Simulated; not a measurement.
# CsHo2NiO5, PBE: a self-consistent calculation at fixed positions

Program: an electronic-structure code (development build), plane waves with its own PAW datasets. The cell is disordered. It was generated, and needn't be a real material.

## Input

Lengths are in Å, energies in eV and positions fractional. Keys for the starting density, mixing and convergence are left out.

```yaml
crystal:
  lattice:
    - [5.127804, 0.32926, 0.156838]
    - [0.243519, 4.958655, 0.169335]
    - [-0.007421, 0.213912, 5.471962]
  atoms:
    - { symbol: Cs, position: [0.550722, 0.667171, 0.358398] }
    - { symbol: Ho, position: [0.653953, 0.25576, 0.874401] }
    - { symbol: Ho, position: [0.096512, 0.195771, 0.477043] }
    - { symbol: Ni, position: [0.009406, 0.82576, 0.938798] }
    - { symbol: O, position: [0.054632, 0.670291, 0.512761] }
    - { symbol: O, position: [0.211906, 0.164159, 0.894699] }
    - { symbol: O, position: [0.642464, 0.753802, 0.870346] }
    - { symbol: O, position: [0.689372, 0.15503, 0.299421] }
    - { symbol: O, position: [0.358746, 0.642347, 0.916267] }
kpoints:
  mp_grid: { grid: [4, 4, 4], shift: [0.5, 0.5, 0.0] }
magnetization:
  spin_polarized: false
scf:
  occupations: { method: fermi_dirac }
  lower_state_search: "off"
hamiltonian:
  pseudopotentials: { kind: paw }
  xc: pbe
basis:
  ecutwfc: 420
```

## Result

- Free energy: -36979.7052 eV per cell, -4108.8561 eV per atom (its zero depends on the PAW datasets)
- Energy extrapolated to zero smearing: -36978.9610 eV per cell
- Valence electrons: 99
- k-points at the start of the run: 32
- Spin: not polarised

Electrons near each atom are the smooth valence density's integral over a sphere (radii in Å: Cs 1.40, Ho 1.40, Ni 1.38, O 0.95). The spheres may overlap, only waves up to 11 Å⁻¹ are summed, and the values aren't ionic charges.

| Atom | Electrons |
|---|---|
| Cs 1 | 6.85 |
| Ho 2 | 18.99 |
| Ho 3 | 18.89 |
| Ni 4 | 17.58 |
| O 5 | 5.49 |
| O 6 | 5.54 |
| O 7 | 5.58 |
| O 8 | 5.57 |
| O 9 | 5.54 |

Long-wave Fourier components of the smooth valence density, as its integral over the cell times exp(-iG·r), in electrons:

| h k l | d, Å | Re | Im |
|---|---|---|---|
| 0 0 1 | 5.460 | 11.6 | 16.6 |
| 1 0 0 | 5.106 | 12.4 | 3.35 |
| 0 1 0 | 4.923 | 9.58 | -9.03 |
| 0 1 1 | 3.790 | 2.97 | 13.7 |
| 1 0 1 | 3.774 | -12.5 | 11.6 |
| 1 1 0 | 3.761 | 16.9 | 4.60 |
| 1 0 -1 | 3.686 | -8.39 | 11.7 |
| 0 1 -1 | 3.535 | 3.68 | 12.9 |
| 1 -1 0 | 3.361 | 7.60 | -6.54 |
| 1 1 1 | 3.205 | 9.95 | 27.9 |
| 1 1 -1 | 3.000 | 23.0 | 15.0 |
| 1 -1 -1 | 2.904 | -15.6 | -18.4 |
| 1 -1 1 | 2.822 | 5.43 | -18.4 |
| 0 0 2 | 2.730 | 24.3 | 41.1 |

This state isn't known to be the ground state.
